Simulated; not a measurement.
# Sc, PBE: a self-consistent calculation at fixed positions

Program: an electronic-structure code (development build), plane waves with its own PAW datasets. The system is an isolated atom, molecule or cluster in a periodic box.

## Input

Lengths are in Å, energies in eV and positions fractional. Keys for the starting density, mixing and convergence are left out.

```yaml
crystal:
  lattice:
    - [8.873914, 0.0, 0.0]
    - [0.0, 7.336378, 0.0]
    - [0.0, 0.0, 7.747507]
  atoms:
    - { symbol: Sc, position: [0.118902, 0.848069, 0.827662] }
kpoints:
  mp_grid: { grid: [1, 1, 1], shift: [0.0, 0.0, 0.0] }
magnetization:
  spin_polarized: false
scf:
  occupations: { method: fermi_dirac }
  lower_state_search: "off"
hamiltonian:
  pseudopotentials: { kind: paw }
  xc: pbe
basis:
  ecutwfc: 420
```

## Result

- Free energy: -2131.7895 eV per cell, -2131.7895 eV per atom (its zero depends on the PAW datasets)
- Energy extrapolated to zero smearing: -2131.6272 eV per cell
- Valence electrons: 11
- k-points at the start of the run: 1
- Spin: not polarised

Electrons near each atom are the smooth valence density's integral over a sphere (radii in Å: Sc 1.40). The spheres may overlap, only waves up to 11 Å⁻¹ are summed, and the values aren't ionic charges.

| Atom | Electrons |
|---|---|
| Sc 1 | 9.17 |

Long-wave Fourier components of the smooth valence density, as its integral over the cell times exp(-iG·r), in electrons:

| h k l | d, Å | Re | Im |
|---|---|---|---|
| 1 0 0 | 8.874 | 7.31 | -6.78 |
| 0 0 1 | 7.747 | 4.53 | 8.54 |
| 0 1 0 | 7.336 | 5.50 | 7.77 |
| 1 0 1 | 5.836 | 8.44 | 2.95 |
| 1 0 -1 | 5.836 | -2.29 | -8.64 |
| 1 1 0 | 5.654 | 8.63 | 1.82 |
| 1 -1 0 | 5.654 | -1.15 | -8.75 |
| 0 1 1 | 5.327 | -3.88 | 7.69 |
| 0 1 -1 | 5.327 | 8.55 | -1.10 |
| 1 1 1 | 4.567 | 2.24 | 7.77 |
| 1 1 -1 | 4.567 | 5.18 | -6.21 |
| 1 -1 1 | 4.567 | 6.58 | -4.69 |
| 1 -1 -1 | 4.567 | -7.57 | -2.82 |
| 2 0 0 | 4.437 | 0.61 | -8.00 |

This state isn't known to be the ground state.
